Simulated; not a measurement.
# Re2F8O4H2, a composed functional: a self-consistent calculation at fixed positions

Program: an electronic-structure code (development build), plane waves with its own PAW datasets. The cell is a known structure type with other elements put in, at an estimated volume. It was generated, and needn't be a real material.

## Input

Lengths are in Å, energies in eV and positions fractional. Keys for the starting density, mixing and convergence are left out.

```yaml
crystal:
  lattice:
    - [4.64840771, 0.0, 0.0]
    - [0.0, 4.64840771, 0.0]
    - [0.0, 0.0, 8.73235885]
  atoms:
    - { symbol: Re, position: [0.0, 0.5, 0.77478] }
    - { symbol: Re, position: [0.5, 0.0, 0.22522] }
    - { symbol: F, position: [0.2239, 0.2761, 0.2565] }
    - { symbol: F, position: [0.2761, 0.7761, 0.7435] }
    - { symbol: F, position: [0.7761, 0.7239, 0.2565] }
    - { symbol: F, position: [0.7239, 0.2239, 0.7435] }
    - { symbol: F, position: [0.1851, 0.3149, 0.5975] }
    - { symbol: F, position: [0.3149, 0.8149, 0.4025] }
    - { symbol: F, position: [0.8149, 0.6851, 0.5975] }
    - { symbol: F, position: [0.6851, 0.1851, 0.4025] }
    - { symbol: O, position: [0.1926, 0.3074, 0.896] }
    - { symbol: O, position: [0.3074, 0.8074, 0.104] }
    - { symbol: O, position: [0.8074, 0.6926, 0.896] }
    - { symbol: O, position: [0.6926, 0.1926, 0.104] }
    - { symbol: H, position: [0.0, 0.5, 0.4148] }
    - { symbol: H, position: [0.5, 0.0, 0.5852] }
kpoints:
  mp_grid: { grid: [4, 4, 2], shift: [0.5, 0.5, 0.5] }
magnetization:
  spin_polarized: false
scf:
  occupations: { method: fermi_dirac }
  lower_state_search: "off"
hamiltonian:
  pseudopotentials: { kind: paw }
  xc:
    exchange: { pbe: { weight: 1.0, kappa: 0.981, mu: 0.1853 } }
    correlation: { pbe: { weight: 1.0, beta: 0.0495 } }
basis:
  ecutwfc: 420
```

## Result

- Free energy: -30408.1796 eV per cell, -1900.5112 eV per atom (its zero depends on the PAW datasets)
- Energy extrapolated to zero smearing: -30408.1796 eV per cell
- Valence electrons: 112
- k-points at the start of the run: 3
- Spin: not polarised

Electrons near each atom are the smooth valence density's integral over a sphere (radii in Å: Re 1.40, F 0.96, O 0.95, H 0.66). The spheres may overlap, only waves up to 11 Å⁻¹ are summed, and the values aren't ionic charges.

| Atom | Electrons |
|---|---|
| Re 1 | 16.02 |
| Re 2 | 16.02 |
| F 3 | 6.75 |
| F 4 | 6.75 |
| F 5 | 6.75 |
| F 6 | 6.75 |
| F 7 | 6.70 |
| F 8 | 6.70 |
| F 9 | 6.70 |
| F 10 | 6.70 |
| O 11 | 5.79 |
| O 12 | 5.79 |
| O 13 | 5.79 |
| O 14 | 5.79 |
| H 15 | 0.22 |
| H 16 | 0.22 |

Long-wave Fourier components of the smooth valence density, as its integral over the cell times exp(-iG·r), in electrons:

| h k l | d, Å | Re | Im |
|---|---|---|---|
| 0 0 1 | 8.732 | -2.19 | 0.00 |
| 0 0 2 | 4.366 | -30.3 | 0.00 |
| 0 1 1 | 4.103 | 0.00 | -25.6 |
| 0 1 -1 | 4.103 | 0.00 | 25.6 |
| 1 0 1 | 4.103 | 0.00 | 25.6 |
| 1 0 -1 | 4.103 | 0.00 | -25.6 |
| 1 1 0 | 3.287 | -24.5 | 0.00 |
| 1 -1 0 | 3.287 | -24.5 | 0.00 |
| 0 1 2 | 3.183 | 0.00 | -3.98 |
| 0 1 -2 | 3.183 | 0.00 | 3.98 |
| 1 0 2 | 3.183 | 0.00 | 3.98 |
| 1 0 -2 | 3.183 | 0.00 | -3.98 |
| 1 1 1 | 3.076 | -1.05 | 1.09 |
| 1 1 -1 | 3.076 | -1.05 | -1.09 |

This state isn't known to be the ground state.
